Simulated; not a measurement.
# SmH2Se2TbRb, PBE: a self-consistent calculation at fixed positions

Program: an electronic-structure code (development build), plane waves with its own PAW datasets. The cell is a stack of two films. It was generated, and needn't be a real material.

## Input

Lengths are in Å, energies in eV and positions fractional. Keys for the starting density, mixing and convergence are left out.

```yaml
crystal:
  lattice:
    - [4.066, 0.022417, 0.022435]
    - [2.05241, 3.530571, 0.037636]
    - [0.069132, 0.094004, 12.551619]
  atoms:
    - { symbol: Sm, position: [0.766521, 0.555855, 0.112529] }
    - { symbol: H, position: [0.108642, 0.87542, 0.169866] }
    - { symbol: H, position: [0.434453, 0.195133, 0.05565] }
    - { symbol: Se, position: [0.571352, 0.243113, 0.457552] }
    - { symbol: Se, position: [0.898918, 0.629268, 0.890833] }
    - { symbol: Tb, position: [0.864503, 0.640885, 0.311057] }
    - { symbol: Rb, position: [0.226874, 0.955294, 0.671756] }
kpoints:
  mp_grid: { grid: [5, 5, 2], shift: [0.0, 0.0, 0.5] }
magnetization:
  spin_polarized: false
scf:
  occupations: { method: fermi_dirac }
  lower_state_search: "off"
hamiltonian:
  pseudopotentials: { kind: paw }
  xc: pbe
basis:
  ecutwfc: 420
```

## Result

- Free energy: -32420.6796 eV per cell, -4631.5257 eV per atom (its zero depends on the PAW datasets)
- Energy extrapolated to zero smearing: -32420.0563 eV per cell
- Valence electrons: 78
- k-points at the start of the run: 25
- Spin: not polarised

Electrons near each atom are the smooth valence density's integral over a sphere (radii in Å: Sm 1.40, H 0.66, Se 1.40, Tb 1.40, Rb 1.40). The spheres may overlap, only waves up to 11 Å⁻¹ are summed, and the values aren't ionic charges.

| Atom | Electrons |
|---|---|
| Sm 1 | 13.78 |
| H 2 | 0.63 |
| H 3 | 0.60 |
| Se 4 | 15.01 |
| Se 5 | 14.77 |
| Tb 6 | 16.99 |
| Rb 7 | 7.46 |

Long-wave Fourier components of the smooth valence density, as its integral over the cell times exp(-iG·r), in electrons:

| h k l | d, Å | Re | Im |
|---|---|---|---|
| 0 0 1 | 12.550 | -0.75 | -14.9 |
| 0 0 2 | 6.275 | 1.95 | 12.6 |
| 0 0 3 | 4.183 | -3.09 | -2.74 |
| 1 1 0 | 3.537 | -22.3 | 0.79 |
| 0 1 0 | 3.519 | -19.6 | 11.3 |
| 1 0 0 | 3.504 | 8.97 | 26.2 |
| 1 1 1 | 3.420 | -12.6 | -5.55 |
| 0 1 1 | 3.401 | -10.5 | 27.5 |
| 1 1 -1 | 3.389 | -13.5 | -20.2 |
| 1 0 1 | 3.377 | 30.2 | 6.55 |
| 0 1 -1 | 3.375 | -14.1 | 4.04 |
| 1 0 -1 | 3.373 | -1.32 | 5.18 |
| 0 0 4 | 3.138 | -14.8 | 3.56 |
| 1 1 2 | 3.104 | -10.3 | -4.25 |

This state isn't known to be the ground state.
